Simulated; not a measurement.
# B6, B3LYP: a self-consistent calculation at fixed positions

Program: an electronic-structure code (development build), plane waves with its own PAW datasets. The system is an isolated atom, molecule or cluster in a periodic box.

## Input

Lengths are in Å, energies in eV and positions fractional. Keys for the starting density, mixing and convergence are left out.

```yaml
crystal:
  lattice:
    - [14.011027, 0.0, 0.0]
    - [0.0, 14.197712, 0.0]
    - [0.0, 0.0, 15.179465]
  atoms:
    - { symbol: B, position: [0.514672393, 0.519073616, 0.46716993] }
    - { symbol: B, position: [0.515088257, 0.41024451, 0.482855624] }
    - { symbol: B, position: [0.468994161, 0.58975549, 0.534417383] }
    - { symbol: B, position: [0.415710654, 0.548625033, 0.616288629] }
    - { symbol: B, position: [0.584289346, 0.587365734, 0.53233545] }
    - { symbol: B, position: [0.574379012, 0.562522883, 0.383711371] }
kpoints:
  mp_grid: { grid: [1, 1, 1], shift: [0, 0, 0] }
magnetization:
  spin_polarized: false
scf:
  occupations: { method: fermi_dirac }
hamiltonian:
  pseudopotentials: { kind: paw }
  xc: b3lyp
basis:
  ecutwfc: 420
```

## Result

- Free energy: -922.9370 eV per cell, -153.8228 eV per atom (its zero depends on the PAW datasets)
- Valence electrons: 18
- k-points at the start of the run: 1
- Spin: not polarised

Electrons near each atom are the smooth valence density's integral over a sphere (radii in Å: B 1.15). The spheres may overlap, only waves up to 11 Å⁻¹ are summed, and the values aren't ionic charges.

| Atom | Electrons |
|---|---|
| B 1 | 3.73 |
| B 2 | 2.35 |
| B 3 | 3.42 |
| B 4 | 2.36 |
| B 5 | 2.67 |
| B 6 | 2.32 |

Long-wave Fourier components of the smooth valence density, as its integral over the cell times exp(-iG·r), in electrons:

| h k l | d, Å | Re | Im |
|---|---|---|---|
| 0 0 1 | 15.180 | -15.6 | 0.27 |
| 0 1 0 | 14.198 | -15.6 | 3.84 |
| 1 0 0 | 14.011 | -16.1 | 1.27 |
| 0 1 1 | 10.369 | 13.0 | -3.34 |
| 0 1 -1 | 10.369 | 13.9 | -2.94 |
| 1 0 1 | 10.296 | 15.8 | -1.38 |
| 1 0 -1 | 10.296 | 12.3 | -1.07 |
| 1 1 0 | 9.973 | 13.5 | -4.24 |
| 1 -1 0 | 9.973 | 14.4 | 2.21 |
| 1 1 1 | 8.335 | -12.9 | 4.24 |
| 1 1 -1 | 8.335 | -10.6 | 3.02 |
| 1 -1 1 | 8.335 | -14.5 | -2.06 |
| 1 -1 -1 | 8.335 | -10.5 | -1.21 |
| 0 0 2 | 7.590 | 10.2 | -0.52 |

This state isn't known to be the ground state.
